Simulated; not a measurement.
# F6Pt, PBEsol: a self-consistent calculation at fixed positions

Program: an electronic-structure code (development build), plane waves with its own PAW datasets. The cell is a crystal's, with a point defect. It was generated, and needn't be a real material. It carries a charge of +1 e.

## Input

Lengths are in Å, energies in eV and positions fractional. Keys for the starting density, mixing and convergence are left out.

```yaml
crystal:
  lattice:
    - [5.096754, -0.00144, -0.023288]
    - [-2.549625, 4.445785, 0.017364]
    - [-0.02087, -2.957219, 4.762691]
  atoms:
    - { symbol: F, position: [0.249196, 0.870626, 0.767956] }
    - { symbol: F, position: [0.908576, 0.149008, 0.774505] }
    - { symbol: F, position: [0.665864, 0.538333, 0.758565] }
    - { symbol: F, position: [0.7343, 0.075963, 0.244268] }
    - { symbol: F, position: [0.156631, 0.934905, 0.311393] }
    - { symbol: F, position: [0.357704, 0.491215, 0.257397] }
    - { symbol: Pt, position: [0.975651, 0.975869, 0.969331] }
kpoints:
  mp_grid: { grid: [4, 5, 4], shift: [0.5, 0.0, 0.5] }
magnetization:
  spin_polarized: false
scf:
  occupations: { method: fermi_dirac, width: 0.0496 }
  lower_state_search: "off"
hamiltonian:
  pseudopotentials: { kind: paw }
  xc: pbesol
total_charge: 1
basis:
  ecutwfc: 420
```

## Result

- Free energy: -17175.0159 eV per cell, -2453.5737 eV per atom (its zero depends on the PAW datasets)
- Energy extrapolated to zero smearing: -17174.9520 eV per cell
- Valence electrons: 59
- k-points at the start of the run: 40
- Spin: not polarised

Electrons near each atom are the smooth valence density's integral over a sphere (radii in Å: F 0.96, Pt 1.40). The spheres may overlap, only waves up to 11 Å⁻¹ are summed, and the values aren't ionic charges.

| Atom | Electrons |
|---|---|
| F 1 | 6.50 |
| F 2 | 6.58 |
| F 3 | 6.68 |
| F 4 | 6.44 |
| F 5 | 6.36 |
| F 6 | 6.42 |
| Pt 7 | 17.53 |

Long-wave Fourier components of the smooth valence density, as the integral over the cell of the density times exp(-iG·r), in electrons:

| h k l | d, Å | Re | Im |
|---|---|---|---|
| 0 0 1 | 4.766 | 13.2 | 2.85 |
| 0 1 -1 | 4.242 | 14.1 | 0.94 |
| 1 -1 0 | 4.236 | 15.1 | 1.16 |
| 1 0 0 | 4.215 | 14.0 | 0.63 |
| 0 1 0 | 3.779 | 18.7 | 2.11 |
| 1 0 -1 | 3.771 | 17.3 | -1.31 |
| 1 -1 1 | 3.746 | 17.4 | 3.23 |
| 1 -1 -1 | 2.793 | 3.19 | 1.48 |
| 0 1 -2 | 2.782 | 6.51 | -5.65 |
| 1 0 1 | 2.771 | 3.76 | 8.09 |
| 1 -2 1 | 2.562 | -3.17 | -0.92 |
| 1 1 -1 | 2.561 | -7.05 | 0.08 |
| 2 -1 0 | 2.548 | -2.09 | 2.60 |
| 1 0 -2 | 2.408 | 4.94 | -4.50 |

This state isn't known to be the ground state.
